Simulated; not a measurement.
# Sn2Rh4, r2SCAN: a self-consistent calculation at fixed positions

Program: an electronic-structure code (development build), plane waves with its own PAW datasets. The cell is a known structure type with other elements put in, then strained and with its atoms displaced. It was generated, and needn't be a real material.

## Input

Lengths are in Å, energies in eV and positions fractional. Keys for the starting density, mixing and convergence are left out.

```yaml
crystal:
  lattice:
    - [5.70025, -0.054689, -0.077576]
    - [-0.033533, 3.512457, -0.007226]
    - [-0.067506, -0.010255, 4.908391]
  atoms:
    - { symbol: Sn, position: [0.011184, 0.991187, 0.153463] }
    - { symbol: Sn, position: [0.497233, 0.488186, 0.846003] }
    - { symbol: Rh, position: [0.798433, 0.984914, 0.637011] }
    - { symbol: Rh, position: [0.187725, 0.016888, 0.640723] }
    - { symbol: Rh, position: [0.305725, 0.516111, 0.364904] }
    - { symbol: Rh, position: [0.686875, 0.498128, 0.365018] }
kpoints:
  mp_grid: { grid: [3, 5, 4], shift: [0.0, 0.0, 0.5] }
magnetization:
  spin_polarized: false
scf:
  occupations: { method: methfessel_paxton, width: 0.2124 }
  lower_state_search: "off"
hamiltonian:
  pseudopotentials: { kind: paw }
  xc: r2scan
basis:
  ecutwfc: 500
```

## Result

- Free energy: -37734.2451 eV per cell, -6289.0408 eV per atom (its zero depends on the PAW datasets)
- Energy extrapolated to zero smearing: -37734.2412 eV per cell
- Valence electrons: 96
- k-points at the start of the run: 30
- Spin: not polarised

Electrons near each atom are the smooth valence density's integral over a sphere (radii in Å: Sn 1.40, Rh 1.40). The spheres may overlap, only waves up to 11 Å⁻¹ are summed, and the values aren't ionic charges.

| Atom | Electrons |
|---|---|
| Sn 1 | 12.55 |
| Sn 2 | 12.58 |
| Rh 3 | 17.04 |
| Rh 4 | 17.03 |
| Rh 5 | 17.09 |
| Rh 6 | 17.08 |

Long-wave Fourier components of the smooth valence density, as the integral over the cell of the density times exp(-iG·r), in electrons:

| h k l | d, Å | Re | Im |
|---|---|---|---|
| 1 0 0 | 5.698 | -0.74 | -0.85 |
| 0 0 1 | 4.907 | -24.3 | 0.47 |
| 1 0 -1 | 3.770 | 1.28 | 1.65 |
| 1 0 1 | 3.669 | -0.12 | -3.13 |
| 0 1 0 | 3.512 | -0.04 | 0.76 |
| 1 -1 0 | 3.016 | 32.3 | -0.58 |
| 1 1 0 | 2.964 | 30.1 | 0.63 |
| 0 1 -1 | 2.862 | -1.21 | -18.9 |
| 0 1 1 | 2.850 | 2.06 | 17.6 |
| 2 0 0 | 2.849 | -15.3 | -2.91 |
| 1 -1 -1 | 2.582 | -0.74 | -3.28 |
| 1 1 -1 | 2.558 | 0.67 | 2.47 |
| 1 -1 1 | 2.557 | -1.28 | 0.49 |
| 1 1 1 | 2.517 | -0.77 | -2.13 |

This state isn't known to be the ground state.
